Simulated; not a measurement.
# NEr3In, r2SCAN: a self-consistent calculation at fixed positions

Program: an electronic-structure code (development build), plane waves with its own PAW datasets. The cell is strained, with displaced atoms. It was generated, and needn't be a real material.

## Input

Lengths are in Å, energies in eV and positions fractional. Keys for the starting density, mixing and convergence are left out.

```yaml
crystal:
  lattice:
    - [4.49963, -0.009426, 0.091608]
    - [-0.009426, 4.527705, 0.107617]
    - [0.091608, 0.107617, 4.890086]
  atoms:
    - { symbol: "N", position: [0.484023, 0.519929, 0.480395] }
    - { symbol: Er, position: [0.481961, 0.481981, 0.979964], spin: 3.0 }
    - { symbol: Er, position: [0.985607, 0.575728, 0.517809], spin: 3.0 }
    - { symbol: Er, position: [0.49998, 0.970346, 0.47751], spin: 3.0 }
    - { symbol: In, position: [0.992578, 0.982035, 0.995151] }
kpoints:
  mp_grid: { grid: [4, 4, 4], shift: [0.5, 0.5, 0.0] }
magnetization:
  spin_polarized: true
scf:
  occupations: { method: fermi_dirac }
hamiltonian:
  pseudopotentials: { kind: paw }
  xc: r2scan
basis:
  ecutwfc: 500
```

## Result

- Free energy: -42299.7964 eV per cell, -8459.9593 eV per atom (its zero depends on the PAW datasets)
- Energy extrapolated to zero smearing: -42299.7117 eV per cell
- Valence electrons: 84
- k-points at the start of the run: 32
- Spin: collinear
- Total spin moment of the cell: about 8.6 μB

Electrons near each atom are the smooth valence density's integral over a sphere (radii in Å: N 1.02, Er 1.40, In 1.40). The spheres may overlap, only waves up to 11 Å⁻¹ are summed, and the values aren't ionic charges. The spin moments are the program's own, from other spheres that don't overlap.

| Atom | Electrons | Spin moment, μB |
|---|---|---|
| N 1 | 5.06 | -0.02 |
| Er 2 | 19.96 | 2.84 |
| Er 3 | 20.16 | 2.83 |
| Er 4 | 20.25 | 2.81 |
| In 5 | 11.72 | -0.02 |

Long-wave Fourier components of the smooth valence density, as its integral over the cell times exp(-iG·r), in electrons:

| h k l | d, Å | Re | Im |
|---|---|---|---|
| 0 0 1 | 4.883 | -12.0 | 1.55 |
| 0 1 0 | 4.524 | -10.2 | 11.2 |
| 1 0 0 | 4.497 | -11.9 | -0.36 |
| 0 1 1 | 3.397 | -4.69 | -16.1 |
| 1 0 1 | 3.375 | -3.04 | 0.34 |
| 0 1 -1 | 3.245 | -4.36 | -6.13 |
| 1 0 -1 | 3.245 | -3.07 | -4.91 |
| 1 -1 0 | 3.198 | -0.82 | -4.94 |
| 1 1 0 | 3.181 | -2.45 | 7.33 |
| 1 1 1 | 2.741 | 40.9 | 3.55 |
| 1 -1 -1 | 2.681 | 39.7 | 1.40 |
| 1 -1 1 | 2.670 | 42.0 | 5.55 |
| 1 1 -1 | 2.595 | 41.7 | -0.30 |
| 0 0 2 | 2.442 | 44.8 | 4.87 |

A later search on this cell and these settings reached a state 1.3 meV per atom lower, so the state above isn't the ground state. An open f shell has many self-consistent states, and a run often ends in a higher one.
